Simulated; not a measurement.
# BaPtGe3, a composed functional: a self-consistent calculation at fixed positions

Program: an electronic-structure code (development build), plane waves with its own PAW datasets. The cell is a slab in vacuum. It was generated, and needn't be a real material.

## Input

Lengths are in Å, energies in eV and positions fractional. Keys for the starting density, mixing and convergence are left out.

```yaml
crystal:
  lattice:
    - [4.571708, 0.0, 0.0]
    - [2.29181, -5.557471, 0.0]
    - [0.0, 0.0, 20.18034602]
  atoms:
    - { symbol: Ba, position: [0.979489, 0.044343, 0.4212019] }
    - { symbol: Pt, position: [0.53727, 0.951665, 0.55531864] }
    - { symbol: Ge, position: [0.333244, 0.365143, 0.50531967] }
    - { symbol: Ge, position: [0.686137, 0.614869, 0.47505718] }
    - { symbol: Ge, position: [0.121925, 0.785968, 0.57879811] }
kpoints:
  mp_grid: { grid: [4, 3, 1], shift: [0.5, 0.5, 0.0] }
magnetization:
  spin_polarized: false
scf:
  occupations: { method: gaussian, width: 0.0652 }
  lower_state_search: "off"
hamiltonian:
  pseudopotentials: { kind: paw }
  xc: { exchange: pbe, correlation: pbe }
efield:
  axis: 3
  dipole_correction: true
basis:
  ecutwfc: 420
```

## Result

- Free energy: -31357.7471 eV per cell, -6271.5494 eV per atom (its zero depends on the PAW datasets)
- Energy extrapolated to zero smearing: -31357.7430 eV per cell
- Valence electrons: 70
- k-points at the start of the run: 6
- Spin: not polarised

Electrons near each atom are the smooth valence density's integral over a sphere (radii in Å: Ba 1.40, Pt 1.40, Ge 1.40). The spheres may overlap, only waves up to 11 Å⁻¹ are summed, and the values aren't ionic charges.

| Atom | Electrons |
|---|---|
| Ba 1 | 7.33 |
| Pt 2 | 17.04 |
| Ge 3 | 12.87 |
| Ge 4 | 12.85 |
| Ge 5 | 12.79 |

Long-wave Fourier components of the smooth valence density, as its integral over the cell times exp(-iG·r), in electrons:

| h k l | d, Å | Re | Im |
|---|---|---|---|
| 0 0 1 | 20.180 | -65.0 | 6.42 |
| 0 0 2 | 10.090 | 51.7 | -11.6 |
| 0 0 3 | 6.727 | -34.2 | 14.3 |
| 0 1 0 | 5.558 | 6.58 | 13.6 |
| 0 1 1 | 5.358 | -11.0 | -7.47 |
| 0 1 -1 | 5.358 | 1.81 | -16.3 |
| 0 0 4 | 5.045 | 17.0 | -14.0 |
| 0 1 2 | 4.868 | 10.1 | -1.19 |
| 0 1 -2 | 4.868 | -11.5 | 15.8 |
| 0 1 3 | 4.284 | -4.21 | 10.7 |
| 0 1 -3 | 4.284 | 19.4 | -12.8 |
| 1 1 0 | 4.230 | -6.24 | 4.29 |
| 1 0 0 | 4.226 | -10.1 | -3.20 |
| 1 1 1 | 4.140 | 2.10 | -6.04 |

This state isn't known to be the ground state.
